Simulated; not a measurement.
# C3H8, r2SCAN: a self-consistent calculation at fixed positions

Program: an electronic-structure code (development build), plane waves with its own PAW datasets. The system is an isolated atom, molecule or cluster in a periodic box.

## Input

Lengths are in Å, energies in eV and positions fractional. Keys for the starting density, mixing and convergence are left out.

```yaml
crystal:
  lattice:
    - [10.944251, 0.0, 0.0]
    - [0.0, 11.603845, 0.0]
    - [0.0, 0.0, 11.379777]
  atoms:
    - { symbol: C, position: [0.528595377, 0.420475033, 0.439676453] }
    - { symbol: C, position: [0.465800769, 0.530086832, 0.479395361] }
    - { symbol: C, position: [0.531905316, 0.582896397, 0.575785666] }
    - { symbol: H, position: [0.510651977, 0.351390123, 0.505857736] }
    - { symbol: H, position: [0.627432109, 0.437573535, 0.443725941] }
    - { symbol: H, position: [0.503653633, 0.396042577, 0.35830901] }
    - { symbol: H, position: [0.372567891, 0.507251426, 0.502675986] }
    - { symbol: H, position: [0.46541056, 0.587315443, 0.403138901] }
    - { symbol: H, position: [0.557513634, 0.521605302, 0.64169099] }
    - { symbol: H, position: [0.615354875, 0.632403938, 0.556898806] }
    - { symbol: H, position: [0.469830028, 0.648609877, 0.618061633] }
kpoints:
  mp_grid: { grid: [1, 1, 1], shift: [0.0, 0.0, 0.0] }
magnetization:
  spin_polarized: true
scf:
  occupations: { method: fermi_dirac }
hamiltonian:
  pseudopotentials: { kind: paw }
  xc: r2scan
total_charge: -1
basis:
  ecutwfc: 500
```

## Result

- Free energy: -885.5439 eV per cell, -80.5040 eV per atom (its zero depends on the PAW datasets)
- Energy extrapolated to zero smearing: -885.5068 eV per cell
- Valence electrons: 21
- k-points at the start of the run: 1
- Spin: collinear, with every site's spin moment under 0.01 μB

Electrons near each atom are the smooth valence density's integral over a sphere (radii in Å: C 1.06, H 0.66). The spheres may overlap, only waves up to 11 Å⁻¹ are summed, and the values aren't ionic charges.

| Atom | Electrons |
|---|---|
| C 1 | 4.72 |
| C 2 | 4.80 |
| C 3 | 4.73 |
| H 4 | 0.85 |
| H 5 | 0.87 |
| H 6 | 1.00 |
| H 7 | 0.90 |
| H 8 | 0.89 |
| H 9 | 0.91 |
| H 10 | 0.87 |
| H 11 | 0.84 |

Long-wave Fourier components of the smooth valence density, as its integral over the cell times exp(-iG·r), in electrons:

| h k l | d, Å | Re | Im |
|---|---|---|---|
| 0 1 0 | 11.604 | -16.8 | 1.23 |
| 0 0 1 | 11.380 | -17.3 | 0.01 |
| 1 0 0 | 10.944 | -18.1 | 1.30 |
| 0 1 1 | 8.125 | 12.0 | -0.78 |
| 0 1 -1 | 8.125 | 17.1 | -1.14 |
| 1 1 0 | 7.962 | 15.3 | -1.98 |
| 1 -1 0 | 7.962 | 14.9 | 0.14 |
| 1 0 1 | 7.888 | 15.2 | -0.99 |
| 1 0 -1 | 7.888 | 16.0 | -1.05 |
| 1 1 1 | 6.524 | -10.6 | 0.74 |
| 1 1 -1 | 6.524 | -16.0 | 2.20 |
| 1 -1 1 | 6.524 | -14.9 | 0.23 |
| 1 -1 -1 | 6.524 | -11.0 | -0.52 |
| 0 2 0 | 5.802 | 9.26 | -1.88 |

This state isn't known to be the ground state.
